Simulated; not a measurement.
# Mo2S4, r2SCAN: a self-consistent calculation at fixed positions

Program: an electronic-structure code (development build), plane waves with its own PAW datasets. The cell is disordered. It was generated, and needn't be a real material.

## Input

Lengths are in Å, energies in eV and positions fractional. Keys for the starting density, mixing and convergence are left out.

```yaml
crystal:
  lattice:
    - [4.175834, -0.484007, 0.570381]
    - [-0.597978, 4.938307, -0.487615]
    - [-0.481513, 0.283577, 5.710194]
  atoms:
    - { symbol: Mo, position: [0.456942, 0.775368, 0.501424] }
    - { symbol: Mo, position: [0.772703, 0.470912, 0.858416] }
    - { symbol: S, position: [0.684535, 0.959531, 0.065691] }
    - { symbol: S, position: [0.130612, 0.19216, 0.503511] }
    - { symbol: S, position: [0.689497, 0.337922, 0.34209] }
    - { symbol: S, position: [0.209844, 0.017483, 0.881799] }
kpoints:
  mp_grid: { grid: [5, 4, 3], shift: [0.5, 0.0, 0.0] }
magnetization:
  spin_polarized: false
scf:
  occupations: { method: fermi_dirac }
  lower_state_search: "off"
hamiltonian:
  pseudopotentials: { kind: paw }
  xc: r2scan
basis:
  ecutwfc: 500
```

## Result

- Free energy: -13551.1656 eV per cell, -2258.5276 eV per atom (its zero depends on the PAW datasets)
- Energy extrapolated to zero smearing: -13551.0391 eV per cell
- Valence electrons: 52
- k-points at the start of the run: 31
- Spin: not polarised

Electrons near each atom are the smooth valence density's integral over a sphere (radii in Å: Mo 1.40, S 1.32). The spheres may overlap, only waves up to 11 Å⁻¹ are summed, and the values aren't ionic charges.

| Atom | Electrons |
|---|---|
| Mo 1 | 12.17 |
| Mo 2 | 12.14 |
| S 3 | 5.34 |
| S 4 | 5.27 |
| S 5 | 5.31 |
| S 6 | 5.29 |

Long-wave Fourier components of the smooth valence density, as its integral over the cell times exp(-iG·r), in electrons:

| h k l | d, Å | Re | Im |
|---|---|---|---|
| 0 0 1 | 5.729 | -3.79 | 6.56 |
| 0 1 0 | 4.846 | -1.24 | 1.71 |
| 1 0 0 | 4.112 | -7.55 | 7.72 |
| 0 1 -1 | 3.752 | -1.20 | -0.27 |
| 0 1 1 | 3.650 | -2.46 | -9.30 |
| 1 -1 0 | 3.594 | -4.72 | -1.58 |
| 1 0 1 | 3.401 | 5.96 | 11.5 |
| 1 0 -1 | 3.283 | 7.84 | 5.71 |
| 1 -1 1 | 3.121 | 7.06 | -10.9 |
| 1 -1 -1 | 2.974 | -5.97 | -10.9 |
| 0 0 2 | 2.865 | 8.84 | 9.54 |
| 1 1 0 | 2.817 | 1.19 | -17.2 |
| 1 1 1 | 2.537 | 4.94 | 3.42 |
| 1 1 -1 | 2.518 | -7.96 | 4.71 |

This state isn't known to be the ground state.
